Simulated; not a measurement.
# Mn2Rh2As2, PBE: a self-consistent calculation at fixed positions

Program: an electronic-structure code (development build), plane waves with its own PAW datasets. The cell is a known structure type with other elements put in, then strained and with its atoms displaced. It was generated, and needn't be a real material.

## Input

Lengths are in Å, energies in eV and positions fractional. Keys for the starting density, mixing and convergence are left out.

```yaml
crystal:
  lattice:
    - [3.751514, -0.008374, -0.012486]
    - [-0.008374, 3.731279, 0.00345]
    - [-0.021748, 0.006009, 6.606309]
  atoms:
    - { symbol: Mn, position: [0.992781, 0.466535, 0.353127] }
    - { symbol: Mn, position: [0.503621, 0.960721, 0.668354] }
    - { symbol: Rh, position: [0.065963, 0.971132, 0.971051] }
    - { symbol: Rh, position: [0.461261, 0.475102, 0.979824] }
    - { symbol: As, position: [0.003437, 0.518144, 0.717608] }
    - { symbol: As, position: [0.490718, 0.964681, 0.278886] }
kpoints:
  mp_grid: { grid: [5, 5, 3], shift: [0.0, 0.5, 0.0] }
magnetization:
  spin_polarized: false
scf:
  occupations: { method: fermi_dirac }
  lower_state_search: "off"
hamiltonian:
  pseudopotentials: { kind: paw }
  xc: pbe
basis:
  ecutwfc: 420
```

## Result

- Free energy: -30313.6831 eV per cell, -5052.2805 eV per atom (its zero depends on the PAW datasets)
- Energy extrapolated to zero smearing: -30313.4870 eV per cell
- Valence electrons: 94
- k-points at the start of the run: 38
- Spin: not polarised

Electrons near each atom are the smooth valence density's integral over a sphere (radii in Å: Mn 1.40, Rh 1.40, As 1.40). The spheres may overlap, only waves up to 11 Å⁻¹ are summed, and the values aren't ionic charges.

| Atom | Electrons |
|---|---|
| Mn 1 | 14.28 |
| Mn 2 | 14.45 |
| Rh 3 | 16.62 |
| Rh 4 | 16.57 |
| As 5 | 14.50 |
| As 6 | 14.16 |

Long-wave Fourier components of the smooth valence density, as the integral over the cell of the density times exp(-iG·r), in electrons:

| h k l | d, Å | Re | Im |
|---|---|---|---|
| 0 0 1 | 6.606 | 10.0 | 5.67 |
| 1 0 0 | 3.751 | -0.69 | -8.19 |
| 0 1 0 | 3.731 | -0.36 | 4.55 |
| 0 0 2 | 3.303 | -6.42 | 7.80 |
| 1 0 -1 | 3.271 | -3.20 | -10.5 |
| 1 0 1 | 3.253 | -1.20 | -4.57 |
| 0 1 1 | 3.251 | -1.83 | -2.36 |
| 0 1 -1 | 3.246 | 4.59 | 1.68 |
| 1 -1 0 | 2.651 | -19.4 | 0.24 |
| 1 1 0 | 2.640 | -18.4 | -4.33 |
| 1 0 -2 | 2.487 | -0.06 | -15.7 |
| 0 1 2 | 2.475 | 0.70 | -11.9 |
| 0 1 -2 | 2.471 | -5.75 | 5.48 |
| 1 0 2 | 2.471 | 3.40 | 5.64 |

This state isn't known to be the ground state. Spin polarisation was switched off, and a magnetic state may lie much lower.
